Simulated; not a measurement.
# Ru4Hf2, r2SCAN: a self-consistent calculation at fixed positions

Program: an electronic-structure code (development build), plane waves with its own PAW datasets. The cell is a known structure type with other elements put in, then strained and with its atoms displaced. It was generated, and needn't be a real material.

## Input

Lengths are in Å, energies in eV and positions fractional. Keys for the starting density, mixing and convergence are left out.

```yaml
crystal:
  lattice:
    - [-0.121997, 3.773549, 3.730245]
    - [3.473477, -0.019374, 3.627621]
    - [3.521818, 3.719266, -0.067715]
  atoms:
    - { symbol: Ru, position: [0.625223, 0.637905, 0.616978] }
    - { symbol: Ru, position: [0.129554, 0.639132, 0.61512] }
    - { symbol: Ru, position: [0.620811, 0.636613, 0.12259] }
    - { symbol: Ru, position: [0.626578, 0.129154, 0.631078] }
    - { symbol: Hf, position: [0.013442, 0.006231, 0.997328] }
    - { symbol: Hf, position: [0.241989, 0.258757, 0.25434] }
kpoints:
  mp_grid: { grid: [4, 4, 4], shift: [0.5, 0.0, 0.5] }
magnetization:
  spin_polarized: false
scf:
  occupations: { method: fermi_dirac }
  lower_state_search: "off"
hamiltonian:
  pseudopotentials: { kind: paw }
  xc: r2scan
basis:
  ecutwfc: 500
```

## Result

- Free energy: -55031.0950 eV per cell, -9171.8492 eV per atom (its zero depends on the PAW datasets)
- Energy extrapolated to zero smearing: -55030.9904 eV per cell
- Valence electrons: 116
- k-points at the start of the run: 32
- Spin: not polarised

Electrons near each atom are the smooth valence density's integral over a sphere (radii in Å: Ru 1.40, Hf 1.40). The spheres may overlap, only waves up to 11 Å⁻¹ are summed, and the values aren't ionic charges.

| Atom | Electrons |
|---|---|
| Ru 1 | 15.44 |
| Ru 2 | 15.39 |
| Ru 3 | 15.40 |
| Ru 4 | 15.42 |
| Hf 5 | 23.89 |
| Hf 6 | 23.90 |

Long-wave Fourier components of the smooth valence density, as its integral over the cell times exp(-iG·r), in electrons:

| h k l | d, Å | Re | Im |
|---|---|---|---|
| 1 0 0 | 4.350 | 4.03 | -5.56 |
| 0 0 1 | 4.266 | 2.38 | -3.62 |
| 0 1 0 | 4.188 | 4.22 | -2.41 |
| 1 1 1 | 4.157 | 2.89 | 2.35 |
| 1 0 1 | 3.755 | -0.90 | -1.73 |
| 1 1 0 | 3.710 | 0.13 | -2.35 |
| 0 1 1 | 3.555 | 0.78 | 1.11 |
| 2 1 1 | 2.651 | 31.4 | -2.48 |
| 1 0 -1 | 2.629 | 31.3 | 0.11 |
| 0 1 -1 | 2.628 | 31.3 | -3.06 |
| 1 -1 0 | 2.608 | 31.1 | 1.79 |
| 1 1 2 | 2.557 | 30.6 | -3.18 |
| 1 2 1 | 2.509 | 29.9 | -3.79 |
| 2 0 1 | 2.279 | 23.1 | 21.4 |

This state isn't known to be the ground state.
